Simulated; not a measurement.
# Li2S2F7, PBE: a self-consistent calculation at fixed positions

Program: an electronic-structure code (development build), plane waves with its own PAW datasets. The cell is a crystal's, with a point defect. It was generated, and needn't be a real material.

## Input

Lengths are in Å, energies in eV and positions fractional. Keys for the starting density, mixing and convergence are left out.

```yaml
crystal:
  lattice:
    - [4.427692, 3.962605, -0.036183]
    - [4.476673, -4.0175, 0.037986]
    - [-0.001051, 0.048473, -5.134387]
  atoms:
    - { symbol: Li, position: [0.200441, 0.804536, 0.003143] }
    - { symbol: Li, position: [0.802085, 0.198629, 0.000221] }
    - { symbol: S, position: [0.290372, 0.288597, 0.727712] }
    - { symbol: S, position: [0.708772, 0.707227, 0.266617] }
    - { symbol: F, position: [0.53351, 0.210609, 0.784186] }
    - { symbol: F, position: [0.787301, 0.464985, 0.214374] }
    - { symbol: F, position: [0.464018, 0.789653, 0.218914] }
    - { symbol: F, position: [0.213662, 0.532431, 0.77572] }
    - { symbol: F, position: [0.722292, 0.723631, 0.580727] }
    - { symbol: F, position: [0.131075, 0.132793, 0.828274] }
    - { symbol: F, position: [0.862598, 0.861595, 0.172743] }
kpoints:
  mp_grid: { grid: [3, 3, 4], shift: [0.5, 0.5, 0.0] }
magnetization:
  spin_polarized: false
scf:
  occupations: { method: fermi_dirac }
  lower_state_search: "off"
hamiltonian:
  pseudopotentials: { kind: paw }
  xc: pbe
basis:
  ecutwfc: 420
```

## Result

- Free energy: -7854.7333 eV per cell, -714.0667 eV per atom (its zero depends on the PAW datasets)
- Energy extrapolated to zero smearing: -7854.6710 eV per cell
- Valence electrons: 67
- k-points at the start of the run: 19
- Spin: not polarised

Electrons near each atom are the smooth valence density's integral over a sphere (radii in Å: Li 1.40, S 1.32, F 0.96). The spheres may overlap, only waves up to 11 Å⁻¹ are summed, and the values aren't ionic charges.

| Atom | Electrons |
|---|---|
| Li 1 | 2.92 |
| Li 2 | 2.97 |
| S 3 | 9.02 |
| S 4 | 10.01 |
| F 5 | 6.92 |
| F 6 | 6.93 |
| F 7 | 6.93 |
| F 8 | 6.92 |
| F 9 | 6.79 |
| F 10 | 6.94 |
| F 11 | 6.97 |

Long-wave Fourier components of the smooth valence density, as its integral over the cell times exp(-iG·r), in electrons:

| h k l | d, Å | Re | Im |
|---|---|---|---|
| 0 1 0 | 5.979 | -2.88 | 6.31 |
| 1 0 0 | 5.906 | -3.08 | 6.32 |
| 0 0 1 | 5.134 | 9.03 | 3.22 |
| 1 1 0 | 4.452 | -10.5 | -2.25 |
| 1 -1 0 | 3.989 | 11.5 | 0.02 |
| 0 1 -1 | 3.922 | -16.0 | -4.84 |
| 1 0 1 | 3.901 | 24.3 | -4.94 |
| 0 1 1 | 3.868 | 24.5 | -5.54 |
| 1 0 -1 | 3.849 | -15.9 | -4.25 |
| 1 1 -1 | 3.364 | 22.6 | 3.66 |
| 1 1 1 | 3.363 | -6.10 | -1.25 |
| 1 -1 1 | 3.179 | -5.25 | 2.53 |
| 1 -1 -1 | 3.122 | -4.66 | -3.30 |
| 0 2 0 | 2.989 | -13.5 | -1.65 |

This state isn't known to be the ground state.
